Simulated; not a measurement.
# N2Nb2Cr2, HSE06: a self-consistent calculation at fixed positions

Program: an electronic-structure code (development build), plane waves with its own PAW datasets. The cell matches entry 1528599 of the Crystallography Open Database, at 1.008 times its volume per atom.

## Input

Lengths are in Å, energies in eV and positions fractional. Keys for the starting density, mixing and convergence are left out.

```yaml
crystal:
  lattice:
    - [3.044543, 0.0, 0.0]
    - [0.0, 3.044543, 0.0]
    - [0.0, 0.0, 7.409358]
  atoms:
    - { symbol: "N", position: [0.0, 0.5, 0.35] }
    - { symbol: "N", position: [0.5, 0.0, 0.65] }
    - { symbol: Nb, position: [0.0, 0.5, 0.669], spin: 1.0 }
    - { symbol: Nb, position: [0.5, 0.0, 0.331], spin: 1.0 }
    - { symbol: Cr, position: [0.0, 0.5, 0.088], spin: 3.0 }
    - { symbol: Cr, position: [0.5, 0.0, 0.912], spin: 3.0 }
kpoints:
  mp_grid: { grid: [6, 6, 3], shift: [0, 0, 0] }
magnetization:
  spin_polarized: true
scf:
  occupations: { method: fermi_dirac }
hamiltonian:
  pseudopotentials: { kind: paw }
  xc: hse06
basis:
  ecutwfc: 420
```

## Result

- Free energy: -16633.4525 eV per cell, -2772.2421 eV per atom (its zero depends on the PAW datasets)
- Energy extrapolated to zero smearing: -16633.4190 eV per cell
- Valence electrons: 64
- k-points at the start of the run: 20
- Spin: collinear
- Total spin moment of the cell: about 0.0 μB

Electrons near each atom are the smooth valence density's integral over a sphere (radii in Å: N 1.02, Nb 1.40, Cr 1.40). The spheres may overlap, only waves up to 11 Å⁻¹ are summed, and the values aren't ionic charges. The spin moments are the program's own, from other spheres that don't overlap.

| Atom | Electrons | Spin moment, μB |
|---|---|---|
| N 1 | 5.17 | -0.02 |
| N 2 | 5.17 | 0.02 |
| Nb 3 | 11.67 | -0.34 |
| Nb 4 | 11.67 | 0.34 |
| Cr 5 | 13.88 | -1.98 |
| Cr 6 | 13.88 | 1.98 |

Long-wave Fourier components of the smooth valence density, as its integral over the cell times exp(-iG·r), in electrons:

| h k l | d, Å | Re | Im |
|---|---|---|---|
| 0 0 1 | 7.409 | 5.46 | 0.00 |
| 0 0 2 | 3.705 | -1.58 | 0.00 |
| 0 1 1 | 2.816 | 0.00 | 3.65 |
| 0 1 -1 | 2.816 | 0.00 | -3.65 |
| 1 0 1 | 2.816 | 0.00 | -3.65 |
| 1 0 -1 | 2.816 | 0.00 | 3.65 |
| 0 0 3 | 2.470 | 14.3 | 0.00 |
| 0 1 2 | 2.352 | 0.00 | 17.0 |
| 0 1 -2 | 2.352 | 0.00 | -17.0 |
| 1 0 2 | 2.352 | 0.00 | -17.0 |
| 1 0 -2 | 2.352 | 0.00 | 17.0 |
| 1 1 0 | 2.153 | -27.3 | 0.00 |
| 1 -1 0 | 2.153 | -27.3 | 0.00 |
| 1 1 1 | 2.067 | -5.11 | 0.00 |

This state isn't known to be the ground state. A hybrid can settle in a wrong state on a partly filled d or f shell, so these values are doubtful.
